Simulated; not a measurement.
# K2BF6, a composed functional: a self-consistent calculation at fixed positions

Program: an electronic-structure code (development build), plane waves with its own PAW datasets. The cell is a known structure type with other elements put in, at an estimated volume. It was generated, and needn't be a real material.

## Input

Lengths are in Å, energies in eV and positions fractional. Keys for the starting density, mixing and convergence are left out.

```yaml
crystal:
  lattice:
    - [0.0, 3.986364, 3.986364]
    - [3.986364, 0.0, 3.986364]
    - [3.986364, 3.986364, 0.0]
  atoms:
    - { symbol: K, position: [0.25, 0.25, 0.25] }
    - { symbol: K, position: [0.75, 0.75, 0.75] }
    - { symbol: B, position: [0.0, 0.0, 0.0] }
    - { symbol: F, position: [0.7934, 0.2066, 0.2066] }
    - { symbol: F, position: [0.2066, 0.7934, 0.2066] }
    - { symbol: F, position: [0.2066, 0.7934, 0.7934] }
    - { symbol: F, position: [0.7934, 0.2066, 0.7934] }
    - { symbol: F, position: [0.2066, 0.2066, 0.7934] }
    - { symbol: F, position: [0.7934, 0.7934, 0.2066] }
kpoints:
  mp_grid: { grid: [2, 2, 2], shift: [0, 0, 0] }
magnetization:
  spin_polarized: false
scf:
  occupations: { method: fermi_dirac }
hamiltonian:
  pseudopotentials: { kind: paw }
  xc: { preset: r2scan0, exx: 0.272 }
basis:
  ecutwfc: 500
```

## Result

The hybrid ran on the mesh above. Its free energy and density were then corrected to a 4×4×4 mesh, by adding the change that an r2SCAN run showed between the two meshes.

- Free energy: -8099.9179 eV per cell, -899.9909 eV per atom (its zero depends on the PAW datasets)
- Valence electrons: 63
- k-points at the start of the run: 3
- Spin: not polarised

Electrons near each atom are the smooth valence density's integral over a sphere (radii in Å: K 1.40, B 1.15, F 0.96). The spheres may overlap, only waves up to 11 Å⁻¹ are summed, and the values aren't ionic charges.

| Atom | Electrons |
|---|---|
| K 1 | 7.82 |
| K 2 | 7.82 |
| B 3 | 3.63 |
| F 4 | 6.72 |
| F 5 | 6.72 |
| F 6 | 6.72 |
| F 7 | 6.72 |
| F 8 | 6.72 |
| F 9 | 6.72 |

Long-wave Fourier components of the smooth valence density, as its integral over the cell times exp(-iG·r), in electrons:

| h k l | d, Å | Re | Im |
|---|---|---|---|
| 0 0 1 | 4.603 | 12.0 | 0.00 |
| 0 1 0 | 4.603 | 12.0 | 0.00 |
| 1 0 0 | 4.603 | 12.0 | 0.00 |
| 1 1 1 | 4.603 | 12.0 | 0.00 |
| 0 1 1 | 3.986 | 3.12 | 0.00 |
| 1 0 1 | 3.986 | 3.12 | 0.00 |
| 1 1 0 | 3.986 | 3.12 | 0.00 |
| 0 1 -1 | 2.819 | 2.86 | 0.00 |
| 1 0 -1 | 2.819 | 2.86 | 0.00 |
| 1 1 2 | 2.819 | 2.86 | 0.00 |
| 1 2 1 | 2.819 | 2.86 | 0.00 |
| 1 -1 0 | 2.819 | 2.86 | 0.00 |
| 2 1 1 | 2.819 | 2.86 | 0.00 |
| 0 1 2 | 2.404 | -1.24 | 0.00 |

This state isn't known to be the ground state.
